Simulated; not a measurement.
# Ga4Br4Te4, r2SCAN: a self-consistent calculation at fixed positions

Program: an electronic-structure code (development build), plane waves with its own PAW datasets. The cell is a known structure type with other elements put in, at an estimated volume, with no exact symmetry. It was generated, and needn't be a real material.

## Input

Lengths are in Å, energies in eV and positions fractional. Keys for the starting density, mixing and convergence are left out.

```yaml
crystal:
  lattice:
    - [5.97797425, 0.00341543, -0.11831338]
    - [0.00844257, 14.45761748, 0.2086835]
    - [-0.08252846, 0.05888608, 4.17188012]
  atoms:
    - { symbol: Ga, position: [0.0215, 0.315674, 0.015568] }
    - { symbol: Ga, position: [0.988506, 0.685447, 0.979991] }
    - { symbol: Ga, position: [0.530324, 0.189138, 0.490789] }
    - { symbol: Ga, position: [0.482107, 0.815981, 0.519082] }
    - { symbol: Br, position: [0.273509, 0.427761, 0.997196] }
    - { symbol: Br, position: [0.741374, 0.568708, 0.98181] }
    - { symbol: Br, position: [0.76084, 0.073728, 0.492728] }
    - { symbol: Br, position: [0.237751, 0.927748, 0.499102] }
    - { symbol: Te, position: [0.240148, 0.154174, 0.9843] }
    - { symbol: Te, position: [0.752581, 0.849349, 0.002937] }
    - { symbol: Te, position: [0.739519, 0.346411, 0.503316] }
    - { symbol: Te, position: [0.258942, 0.655641, 0.526983] }
kpoints:
  mp_grid: { grid: [3, 2, 4], shift: [0.5, 0.5, 0.5] }
magnetization:
  spin_polarized: false
scf:
  occupations: { method: fermi_dirac }
  lower_state_search: "off"
hamiltonian:
  pseudopotentials: { kind: paw }
  xc: r2scan
basis:
  ecutwfc: 500
```

## Result

- Free energy: -54319.2556 eV per cell, -4526.6046 eV per atom (its zero depends on the PAW datasets)
- Energy extrapolated to zero smearing: -54319.2556 eV per cell
- Valence electrons: 144
- k-points at the start of the run: 12
- Spin: not polarised

Electrons near each atom are the smooth valence density's integral over a sphere (radii in Å: Ga 1.40, Br 1.40, Te 1.40). The spheres may overlap, only waves up to 11 Å⁻¹ are summed, and the values aren't ionic charges.

| Atom | Electrons |
|---|---|
| Ga 1 | 12.11 |
| Ga 2 | 12.09 |
| Ga 3 | 12.19 |
| Ga 4 | 12.21 |
| Br 5 | 6.19 |
| Br 6 | 6.17 |
| Br 7 | 6.23 |
| Br 8 | 6.23 |
| Te 9 | 14.09 |
| Te 10 | 14.11 |
| Te 11 | 14.14 |
| Te 12 | 14.14 |

Long-wave Fourier components of the smooth valence density, as its integral over the cell times exp(-iG·r), in electrons:

| h k l | d, Å | Re | Im |
|---|---|---|---|
| 0 1 0 | 14.453 | 0.02 | -0.41 |
| 0 2 0 | 7.227 | -38.1 | 1.09 |
| 1 0 0 | 5.974 | -0.78 | 0.22 |
| 1 1 0 | 5.525 | -13.1 | 0.52 |
| 1 -1 0 | 5.517 | -15.8 | 0.61 |
| 0 3 0 | 4.818 | 0.03 | 1.00 |
| 1 2 0 | 4.609 | -27.0 | -0.76 |
| 1 -2 0 | 4.600 | 27.5 | 2.21 |
| 0 0 1 | 4.168 | 0.04 | 4.47 |
| 0 1 1 | 4.036 | -9.52 | -1.18 |
| 0 1 -1 | 3.975 | -0.75 | 1.29 |
| 1 3 0 | 3.754 | 34.0 | -2.26 |
| 1 -3 0 | 3.747 | 36.3 | -0.82 |
| 0 2 1 | 3.656 | 4.17 | -1.64 |

This state isn't known to be the ground state.
